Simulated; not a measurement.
# K4Cu4O4, PBE: a self-consistent calculation at fixed positions

Program: an electronic-structure code (development build), plane waves with its own PAW datasets. The cell matches entry 1535585 of the Crystallography Open Database, at 0.969 times its volume per atom.

## Input

Lengths are in Å, energies in eV and positions fractional. Keys for the starting density, mixing and convergence are left out.

```yaml
crystal:
  lattice:
    - [-4.62671454, 4.62671454, 2.69190664]
    - [4.62671454, -4.62671454, 2.69190664]
    - [4.62671454, 4.62671454, -2.69190664]
  atoms:
    - { symbol: K, position: [0.7484, 0.9354, 0.187] }
    - { symbol: K, position: [0.0646, 0.2516, 0.813] }
    - { symbol: K, position: [0.7484, 0.5614, 0.813] }
    - { symbol: K, position: [0.4386, 0.2516, 0.187] }
    - { symbol: Cu, position: [0.1103, 0.6103, 0.2206] }
    - { symbol: Cu, position: [0.3897, 0.6103, 0.5] }
    - { symbol: Cu, position: [0.3897, 0.8897, 0.7794] }
    - { symbol: Cu, position: [0.1103, 0.8897, 0.5] }
    - { symbol: O, position: [0.2258, 0.0038, 0.778] }
    - { symbol: O, position: [0.9962, 0.7742, 0.222] }
    - { symbol: O, position: [0.2258, 0.4478, 0.222] }
    - { symbol: O, position: [0.5522, 0.7742, 0.778] }
kpoints:
  mp_grid: { grid: [4, 4, 3], shift: [0.5, 0.5, 0.0] }
magnetization:
  spin_polarized: true
scf:
  occupations: { method: fermi_dirac }
hamiltonian:
  pseudopotentials: { kind: paw }
  xc: pbe
basis:
  ecutwfc: 420
```

## Result

- Free energy: -34923.3366 eV per cell, -2910.2781 eV per atom (its zero depends on the PAW datasets)
- Energy extrapolated to zero smearing: -34923.3364 eV per cell
- Valence electrons: 136
- k-points at the start of the run: 16
- Spin: collinear, with every site's spin moment under 0.01 μB

Electrons near each atom are the smooth valence density's integral over a sphere (radii in Å: K 1.40, Cu 1.40, O 0.95). The spheres may overlap, only waves up to 11 Å⁻¹ are summed, and the values aren't ionic charges.

| Atom | Electrons |
|---|---|
| K 1 | 7.86 |
| K 2 | 7.86 |
| K 3 | 7.86 |
| K 4 | 7.86 |
| Cu 5 | 19.19 |
| Cu 6 | 19.19 |
| Cu 7 | 19.19 |
| Cu 8 | 19.19 |
| O 9 | 5.68 |
| O 10 | 5.68 |
| O 11 | 5.68 |
| O 12 | 5.68 |

Long-wave Fourier components of the smooth valence density, as its integral over the cell times exp(-iG·r), in electrons:

| h k l | d, Å | Re | Im |
|---|---|---|---|
| 0 0 1 | 6.543 | -13.1 | 0.00 |
| 1 -1 0 | 6.543 | -13.1 | 0.00 |
| 0 1 0 | 4.654 | 1.77 | 43.6 |
| 0 1 -1 | 4.654 | 1.77 | -43.6 |
| 1 0 0 | 4.654 | 1.77 | -43.6 |
| 1 0 -1 | 4.654 | 1.77 | 43.6 |
| 1 -1 1 | 4.627 | -7.69 | 0.00 |
| 1 -1 -1 | 4.627 | -7.69 | 0.00 |
| 0 1 1 | 3.281 | -1.05 | 5.64 |
| 0 1 -2 | 3.281 | -1.05 | -5.64 |
| 1 0 1 | 3.281 | -1.05 | -5.64 |
| 1 0 -2 | 3.281 | -1.05 | 5.64 |
| 1 -2 0 | 3.281 | -1.05 | -5.64 |
| 1 -2 1 | 3.281 | -1.05 | 5.64 |

This state isn't known to be the ground state.
